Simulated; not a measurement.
# Cu2La2Se2O2, a composed functional: a self-consistent calculation at fixed positions

Program: an electronic-structure code (development build), plane waves with its own PAW datasets. The cell is disordered. It was generated, and needn't be a real material.

## Input

Lengths are in Å, energies in eV and positions fractional. Keys for the starting density, mixing and convergence are left out.

```yaml
crystal:
  lattice:
    - [4.394101, 1.268353, 1.227692]
    - [0.215165, 5.803541, 0.584636]
    - [-1.119008, 0.128457, 6.255675]
  atoms:
    - { symbol: Cu, position: [0.957526, 0.368471, 0.325816] }
    - { symbol: Cu, position: [0.17302, 0.622168, 0.804554] }
    - { symbol: La, position: [0.613902, 0.083262, 0.850608] }
    - { symbol: La, position: [0.164109, 0.82516, 0.23554] }
    - { symbol: Se, position: [0.635279, 0.699908, 0.560149] }
    - { symbol: Se, position: [0.529377, 0.115118, 0.370247] }
    - { symbol: O, position: [0.406717, 0.446994, 0.51744] }
    - { symbol: O, position: [0.574544, 0.403887, 0.133438] }
kpoints:
  mp_grid: { grid: [4, 4, 3], shift: [0.5, 0.0, 0.5] }
magnetization:
  spin_polarized: false
scf:
  occupations: { method: fermi_dirac }
  lower_state_search: "off"
hamiltonian:
  pseudopotentials: { kind: paw }
  xc: { exchange: { pbe: 0.54, b88: 0.46 }, correlation: pbe }
basis:
  ecutwfc: 420
```

## Result

- Free energy: -37864.0669 eV per cell, -4733.0084 eV per atom (its zero depends on the PAW datasets)
- Energy extrapolated to zero smearing: -37863.9932 eV per cell
- Valence electrons: 104
- k-points at the start of the run: 24
- Spin: not polarised

Electrons near each atom are the smooth valence density's integral over a sphere (radii in Å: Cu 1.40, La 1.40, Se 1.40, O 0.95). The spheres may overlap, only waves up to 11 Å⁻¹ are summed, and the values aren't ionic charges.

| Atom | Electrons |
|---|---|
| Cu 1 | 18.29 |
| Cu 2 | 18.28 |
| La 3 | 8.17 |
| La 4 | 8.25 |
| Se 5 | 15.15 |
| Se 6 | 15.17 |
| O 7 | 5.57 |
| O 8 | 5.49 |

Long-wave Fourier components of the smooth valence density, as its integral over the cell times exp(-iG·r), in electrons:

| h k l | d, Å | Re | Im |
|---|---|---|---|
| 0 0 1 | 6.303 | -21.6 | -9.42 |
| 0 1 0 | 5.497 | -17.7 | 1.60 |
| 1 0 0 | 4.467 | -8.42 | 0.07 |
| 0 1 1 | 4.330 | -22.7 | -3.45 |
| 1 1 0 | 4.180 | -4.99 | 11.3 |
| 0 1 -1 | 3.978 | 29.4 | 7.73 |
| 1 0 1 | 3.760 | 19.8 | -14.9 |
| 1 1 1 | 3.704 | -4.01 | 18.0 |
| 1 0 -1 | 3.538 | 0.24 | -6.84 |
| 1 1 -1 | 3.298 | 33.5 | 9.28 |
| 0 0 2 | 3.151 | -14.2 | 22.9 |
| 1 -1 0 | 3.026 | -25.3 | 5.50 |
| 0 1 2 | 2.841 | 19.6 | 5.08 |
| 1 2 0 | 2.768 | -8.80 | 14.1 |

This state isn't known to be the ground state.
